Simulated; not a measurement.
# H2Y2C, r2SCAN: a self-consistent calculation at fixed positions

Program: an electronic-structure code (development build), plane waves with its own PAW datasets. The cell is strained, with displaced atoms. It was generated, and needn't be a real material.

## Input

Lengths are in Å, energies in eV and positions fractional. Keys for the starting density, mixing and convergence are left out.

```yaml
crystal:
  lattice:
    - [1.840944, 3.151542, -0.034045]
    - [-1.822021, 3.140616, -0.046388]
    - [0.020248, -0.076185, 5.866861]
  atoms:
    - { symbol: H, position: [0.368366, 0.371303, 0.625442] }
    - { symbol: H, position: [0.698053, 0.610067, 0.368097] }
    - { symbol: "Y", position: [0.333995, 0.397918, 0.202712] }
    - { symbol: "Y", position: [0.658986, 0.623335, 0.757729] }
    - { symbol: C, position: [0.97946, 0.007951, 0.018912] }
kpoints:
  mp_grid: { grid: [6, 6, 3], shift: [0.0, 0.5, 0.0] }
magnetization:
  spin_polarized: false
scf:
  occupations: { method: fermi_dirac }
  lower_state_search: "off"
hamiltonian:
  pseudopotentials: { kind: paw }
  xc: r2scan
basis:
  ecutwfc: 500
```

## Result

- Free energy: -8005.3479 eV per cell, -1601.0696 eV per atom (its zero depends on the PAW datasets)
- Energy extrapolated to zero smearing: -8005.3413 eV per cell
- Valence electrons: 28
- k-points at the start of the run: 54
- Spin: not polarised

Electrons near each atom are the smooth valence density's integral over a sphere (radii in Å: H 0.66, Y 1.40, C 1.06). The spheres may overlap, only waves up to 11 Å⁻¹ are summed, and the values aren't ionic charges.

| Atom | Electrons |
|---|---|
| H 1 | 0.73 |
| H 2 | 0.71 |
| Y 3 | 9.13 |
| Y 4 | 8.98 |
| C 5 | 3.78 |

Long-wave Fourier components of the smooth valence density, as its integral over the cell times exp(-iG·r), in electrons:

| h k l | d, Å | Re | Im |
|---|---|---|---|
| 0 0 1 | 5.865 | 5.42 | -0.16 |
| 1 0 0 | 3.174 | -4.05 | 0.41 |
| 0 1 0 | 3.157 | -7.04 | 0.36 |
| 1 1 0 | 3.145 | 0.53 | 0.39 |
| 0 0 2 | 2.933 | -7.08 | -2.92 |
| 1 1 -1 | 2.802 | -6.02 | 1.91 |
| 0 1 -1 | 2.802 | 7.30 | -0.75 |
| 1 0 -1 | 2.800 | 9.18 | -0.07 |
| 1 0 1 | 2.783 | -5.10 | -1.59 |
| 0 1 1 | 2.758 | -3.60 | -0.70 |
| 1 1 1 | 2.743 | 10.4 | 0.73 |
| 1 1 -2 | 2.173 | -0.96 | 0.94 |
| 0 1 -2 | 2.169 | 8.11 | -1.64 |
| 1 0 -2 | 2.162 | 7.32 | -0.86 |

This state isn't known to be the ground state.
